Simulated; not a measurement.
# GdCuGa3, PBE: a self-consistent calculation at fixed positions

Program: an electronic-structure code (development build), plane waves with its own PAW datasets. The cell matches entry 4344617 of the Crystallography Open Database, at 1.004 times its volume per atom.

## Input

Lengths are in Å, energies in eV and positions fractional. Keys for the starting density, mixing and convergence are left out.

```yaml
crystal:
  lattice:
    - [-2.06235731, 2.06235731, 5.27365644]
    - [2.06235731, -2.06235731, 5.27365644]
    - [2.06235731, 2.06235731, -5.27365644]
  atoms:
    - { symbol: Gd, position: [0.11609, 0.11609, 0.0] }
    - { symbol: Cu, position: [0.5141, 0.5141, 0.0] }
    - { symbol: Ga, position: [0.86627, 0.36627, 0.5] }
    - { symbol: Ga, position: [0.36627, 0.86627, 0.5] }
    - { symbol: Ga, position: [0.7359, 0.7359, 0.0] }
kpoints:
  mp_grid: { grid: [5, 5, 6], shift: [0.5, 0.5, 0.0] }
magnetization:
  spin_polarized: true
scf:
  occupations: { method: fermi_dirac }
hamiltonian:
  pseudopotentials: { kind: paw }
  xc: pbe
basis:
  ecutwfc: 420
```

## Result

- Free energy: -27308.6586 eV per cell, -5461.7317 eV per atom (its zero depends on the PAW datasets)
- Energy extrapolated to zero smearing: -27308.6231 eV per cell
- Valence electrons: 76
- k-points at the start of the run: 48
- Spin: collinear
- Total spin moment of the cell: about 7.0 μB

Electrons near each atom are the smooth valence density's integral over a sphere (radii in Å: Gd 1.40, Cu 1.40, Ga 1.40). The spheres may overlap, only waves up to 11 Å⁻¹ are summed, and the values aren't ionic charges. The spin moments are the program's own, from other spheres that don't overlap.

| Atom | Electrons | Spin moment, μB |
|---|---|---|
| Gd 1 | 15.79 | 6.95 |
| Cu 2 | 18.75 | 0.00 |
| Ga 3 | 12.21 | -0.01 |
| Ga 4 | 12.21 | -0.01 |
| Ga 5 | 12.44 | -0.01 |

Long-wave Fourier components of the smooth valence density, as its integral over the cell times exp(-iG·r), in electrons:

| h k l | d, Å | Re | Im |
|---|---|---|---|
| 1 1 -1 | 5.274 | 5.02 | 2.95 |
| 0 1 0 | 3.841 | -7.60 | 3.34 |
| 0 1 -1 | 3.841 | -7.60 | 3.34 |
| 1 0 0 | 3.841 | -7.60 | 3.34 |
| 1 0 -1 | 3.841 | -7.60 | 3.34 |
| 0 0 1 | 2.917 | 15.5 | 0.00 |
| 1 -1 0 | 2.917 | 15.5 | 0.00 |
| 1 2 -2 | 2.676 | -16.4 | -12.2 |
| 1 2 -1 | 2.676 | -16.4 | -12.2 |
| 2 1 -2 | 2.676 | -16.4 | -12.2 |
| 2 1 -1 | 2.676 | -16.4 | -12.2 |
| 2 2 -2 | 2.637 | -4.67 | -7.54 |
| 0 2 -1 | 2.552 | 7.83 | -29.0 |
| 1 1 0 | 2.552 | 7.83 | -29.0 |

This state isn't known to be the ground state.
